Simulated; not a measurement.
# CeSi2Cr2C, PBE: a self-consistent calculation at fixed positions

Program: an electronic-structure code (development build), plane waves with its own PAW datasets. The cell is strained, with displaced atoms. It was generated, and needn't be a real material.

## Input

Lengths are in Å, energies in eV and positions fractional. Keys for the starting density, mixing and convergence are left out.

```yaml
crystal:
  lattice:
    - [4.063028, -0.054904, -0.062978]
    - [-0.054904, 3.978116, -0.088134]
    - [-0.082951, -0.116084, 5.150674]
  atoms:
    - { symbol: Ce, position: [0.997375, 0.004548, 0.002758] }
    - { symbol: Si, position: [0.507905, 0.491774, 0.220074] }
    - { symbol: Si, position: [0.494335, 0.520462, 0.794411] }
    - { symbol: Cr, position: [0.006121, 0.502137, 0.512817] }
    - { symbol: Cr, position: [0.486985, 0.979817, 0.497277] }
    - { symbol: C, position: [0.975125, 0.982064, 0.506256] }
kpoints:
  mp_grid: { grid: [5, 5, 4], shift: [0.5, 0.5, 0.5] }
magnetization:
  spin_polarized: false
scf:
  occupations: { method: fermi_dirac }
  lower_state_search: "off"
hamiltonian:
  pseudopotentials: { kind: paw }
  xc: pbe
basis:
  ecutwfc: 420
```

## Result

- Free energy: -14856.1490 eV per cell, -2476.0248 eV per atom (its zero depends on the PAW datasets)
- Energy extrapolated to zero smearing: -14856.0495 eV per cell
- Valence electrons: 52
- k-points at the start of the run: 50
- Spin: not polarised

Electrons near each atom are the smooth valence density's integral over a sphere (radii in Å: Ce 1.40, Si 1.40, Cr 1.40, C 1.06). The spheres may overlap, only waves up to 11 Å⁻¹ are summed, and the values aren't ionic charges.

| Atom | Electrons |
|---|---|
| Ce 1 | 9.48 |
| Si 2 | 3.83 |
| Si 3 | 3.82 |
| Cr 4 | 14.04 |
| Cr 5 | 14.00 |
| C 6 | 3.93 |

Long-wave Fourier components of the smooth valence density, as its integral over the cell times exp(-iG·r), in electrons:

| h k l | d, Å | Re | Im |
|---|---|---|---|
| 0 0 1 | 5.145 | -17.7 | 0.69 |
| 1 0 0 | 4.060 | 5.82 | -0.74 |
| 0 1 0 | 3.974 | 5.67 | 1.86 |
| 1 0 -1 | 3.239 | 1.93 | -0.13 |
| 0 1 -1 | 3.216 | 2.30 | -0.88 |
| 1 0 1 | 3.138 | 2.02 | 1.87 |
| 0 1 1 | 3.078 | 1.63 | -2.64 |
| 1 -1 0 | 2.881 | -9.89 | 1.02 |
| 1 1 0 | 2.801 | -9.87 | -0.93 |
| 0 0 2 | 2.572 | 20.7 | -1.22 |
| 1 -1 1 | 2.524 | 17.8 | -1.03 |
| 1 1 -1 | 2.518 | 17.9 | 1.24 |
| 1 -1 -1 | 2.503 | 18.0 | 0.00 |
| 1 1 1 | 2.405 | 16.8 | 0.20 |

This state isn't known to be the ground state.
